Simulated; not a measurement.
# Lu2Al2O2Cd2, B3LYP: a self-consistent calculation at fixed positions

Program: an electronic-structure code (development build), plane waves with its own PAW datasets. The cell is a known structure type with other elements put in, then strained and with its atoms displaced. It was generated, and needn't be a real material.

## Input

Lengths are in Å, energies in eV and positions fractional. Keys for the starting density, mixing and convergence are left out.

```yaml
crystal:
  lattice:
    - [1.899766, 3.358309, -0.069858]
    - [-1.80369, 3.30284, 0.050602]
    - [-0.402977, -2.254619, 11.141753]
  atoms:
    - { symbol: Lu, position: [0.980448, 0.023091, 0.990819] }
    - { symbol: Lu, position: [0.428026, 0.563465, 0.499054] }
    - { symbol: Al, position: [0.737152, 0.757166, 0.213355] }
    - { symbol: Al, position: [0.330467, 0.273539, 0.764727] }
    - { symbol: O, position: [0.22599, 0.225994, 0.601822] }
    - { symbol: O, position: [0.867928, 0.709621, 0.405182] }
    - { symbol: Cd, position: [0.587439, 0.616569, 0.844701] }
    - { symbol: Cd, position: [0.375098, 0.41214, 0.136038] }
kpoints:
  mp_grid: { grid: [4, 4, 1], shift: [0, 0, 0] }
magnetization:
  spin_polarized: false
scf:
  occupations: { method: fermi_dirac }
hamiltonian:
  pseudopotentials: { kind: paw }
  xc: b3lyp
basis:
  ecutwfc: 420
```

## Result

The hybrid ran on the mesh above. Its free energy and density were then corrected to a 6×6×2 mesh, by adding the change that a BLYP run showed between the two meshes.

- Free energy: -48245.2322 eV per cell, -6030.6540 eV per atom (its zero depends on the PAW datasets)
- Valence electrons: 108
- k-points at the start of the run: 10
- Spin: not polarised

Electrons near each atom are the smooth valence density's integral over a sphere (radii in Å: Lu 1.40, Al 1.40, O 0.95, Cd 1.40). The spheres may overlap, only waves up to 11 Å⁻¹ are summed, and the values aren't ionic charges.

| Atom | Electrons |
|---|---|
| Lu 1 | 23.28 |
| Lu 2 | 22.87 |
| Al 3 | 2.51 |
| Al 4 | 3.31 |
| O 5 | 5.75 |
| O 6 | 5.71 |
| Cd 7 | 19.57 |
| Cd 8 | 19.53 |

Long-wave Fourier components of the smooth valence density, as its integral over the cell times exp(-iG·r), in electrons:

| h k l | d, Å | Re | Im |
|---|---|---|---|
| 0 0 1 | 11.117 | 14.9 | 2.94 |
| 0 0 2 | 5.559 | 34.8 | 1.04 |
| 0 0 3 | 3.706 | -26.1 | -2.52 |
| 1 1 -1 | 3.314 | -11.9 | -2.18 |
| 1 1 0 | 3.262 | 33.3 | 2.02 |
| 1 0 -1 | 3.248 | 25.1 | 11.6 |
| 1 0 0 | 3.238 | -16.7 | -9.35 |
| 0 1 0 | 3.195 | -21.6 | 6.20 |
| 0 1 -1 | 3.104 | 26.9 | -11.3 |
| 1 1 -2 | 3.097 | 8.96 | 0.32 |
| 0 1 1 | 3.037 | 13.8 | -6.37 |
| 1 0 -2 | 3.011 | 32.0 | -9.50 |
| 1 0 1 | 2.986 | 8.83 | 5.37 |
| 1 1 1 | 2.974 | 33.0 | 0.94 |

This state isn't known to be the ground state.
